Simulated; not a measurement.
# LuTl, RPBE +U with spin-orbit coupling: a self-consistent calculation at fixed positions

Program: an electronic-structure code (development build), plane waves with its own PAW datasets. The cell is a known structure type with other elements put in, then strained and with its atoms displaced. It was generated, and needn't be a real material.

## Input

Lengths are in Å, energies in eV and positions fractional. Keys for the starting density, mixing and convergence are left out.

```yaml
crystal:
  lattice:
    - [0.096707, 3.317142, 3.157075]
    - [3.308047, 0.087893, 3.165889]
    - [3.304365, 3.322274, 0.091575]
  atoms:
    - { symbol: Lu, position: [0.06837, 0.960796, 0.990886] }
    - { symbol: Tl, position: [0.259962, 0.203666, 0.259776] }
kpoints:
  mp_grid: { grid: [5, 5, 5], shift: [0.5, 0.0, 0.0] }
magnetization:
  noncollinear: true
  spin_orbit: true
scf:
  occupations: { method: fermi_dirac }
hamiltonian:
  pseudopotentials: { kind: paw_fr }
  xc: rpbe
  hubbard:
    projectors: all-electron-ortho-atomic
    sites: [{ species: Lu, l: f, u_eff: 4.07 }]
basis:
  ecutwfc: 420
```

## Result

- Free energy: -26255.0584 eV per cell, -13127.5292 eV per atom (its zero depends on the PAW datasets)
- Energy extrapolated to zero smearing: -26255.0182 eV per cell
- Valence electrons: 38
- k-points at the start of the run: 63
- Spin: spinor wavefunctions, with every site's spin moment under 0.01 μB

Electrons near each atom are the smooth valence density's integral over a sphere (radii in Å: Lu 1.40, Tl 1.40). The spheres may overlap, only waves up to 11 Å⁻¹ are summed, and the values aren't ionic charges.

| Atom | Electrons |
|---|---|
| Lu 1 | 22.91 |
| Tl 2 | 11.64 |

Eigenvalues of the Hubbard occupation matrices (spin and orbital together):

- Lu 1 4f: 1.00 1.00 1.00 1.00 1.00 1.00 1.00 1.00 1.00 1.00 1.00 1.00 1.00 1.00

Long-wave Fourier components of the smooth valence density, as its integral over the cell times exp(-iG·r), in electrons:

| h k l | d, Å | Re | Im |
|---|---|---|---|
| 1 1 1 | 3.817 | 17.6 | 6.09 |
| 0 1 0 | 3.683 | 20.8 | -3.42 |
| 0 0 1 | 3.672 | 18.3 | -7.28 |
| 1 0 0 | 3.669 | 16.7 | -16.3 |
| 1 0 1 | 3.274 | 9.28 | -5.60 |
| 0 1 1 | 3.256 | 9.81 | 3.66 |
| 1 1 0 | 3.114 | 10.3 | -4.81 |
| 1 1 2 | 2.341 | 19.3 | -0.49 |
| 1 2 1 | 2.286 | 18.4 | 3.79 |
| 2 1 1 | 2.285 | 16.8 | -7.05 |
| 1 -1 0 | 2.277 | 15.5 | -10.6 |
| 0 1 -1 | 2.228 | 18.0 | 4.20 |
| 1 0 -1 | 2.216 | 16.8 | -6.53 |
| 2 1 2 | 2.000 | 11.2 | -9.67 |

This state isn't known to be the ground state.
